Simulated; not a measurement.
# Au, PBE: a self-consistent calculation at fixed positions

Program: an electronic-structure code (development build), plane waves with its own PAW datasets. The system is an isolated atom, molecule or cluster in a periodic box.

## Input

Lengths are in Å, energies in eV and positions fractional. Keys for the starting density, mixing and convergence are left out.

```yaml
crystal:
  lattice:
    - [7.948634, 0.0, 0.0]
    - [0.0, 7.757917, 0.0]
    - [0.0, 0.0, 8.30255]
  atoms:
    - { symbol: Au, position: [0.5, 0.5, 0.5], spin: -1.54 }
kpoints:
  mp_grid: { grid: [1, 1, 1], shift: [0.0, 0.0, 0.0] }
magnetization:
  spin_polarized: true
scf:
  occupations: { method: fermi_dirac }
  lower_state_search: "off"
hamiltonian:
  pseudopotentials: { kind: paw }
  xc: pbe
basis:
  ecutwfc: 420
```

## Result

- Free energy: -13146.3049 eV per cell, -13146.3049 eV per atom (its zero depends on the PAW datasets)
- Valence electrons: 19
- Spin: collinear
- Total spin moment of the cell: about -0.9 μB

Electrons near each atom are the smooth valence density's integral over a sphere (radii in Å: Au 1.40). The spheres may overlap, only waves up to 11 Å⁻¹ are summed, and the values aren't ionic charges. The spin moments are the program's own, from other spheres that don't overlap.

| Atom | Electrons | Spin moment, μB |
|---|---|---|
| Au 1 | 17.55 | -0.92 |

Long-wave Fourier components of the smooth valence density, as its integral over the cell times exp(-iG·r), in electrons:

| h k l | d, Å | Re | Im |
|---|---|---|---|
| 0 0 1 | 8.303 | -17.7 | 0.00 |
| 1 0 0 | 7.949 | -17.6 | 0.00 |
| 0 1 0 | 7.758 | -17.5 | 0.00 |
| 1 0 1 | 5.742 | 16.5 | 0.00 |
| 1 0 -1 | 5.742 | 16.5 | 0.00 |
| 0 1 1 | 5.668 | 16.4 | 0.00 |
| 0 1 -1 | 5.668 | 16.4 | 0.00 |
| 1 1 0 | 5.552 | 16.3 | 0.00 |
| 1 -1 0 | 5.552 | 16.3 | 0.00 |
| 1 1 1 | 4.615 | -15.3 | 0.00 |
| 1 1 -1 | 4.615 | -15.3 | 0.00 |
| 1 -1 1 | 4.615 | -15.3 | 0.00 |
| 1 -1 -1 | 4.615 | -15.3 | 0.00 |
| 0 0 2 | 4.151 | 14.6 | 0.00 |

This state isn't known to be the ground state.
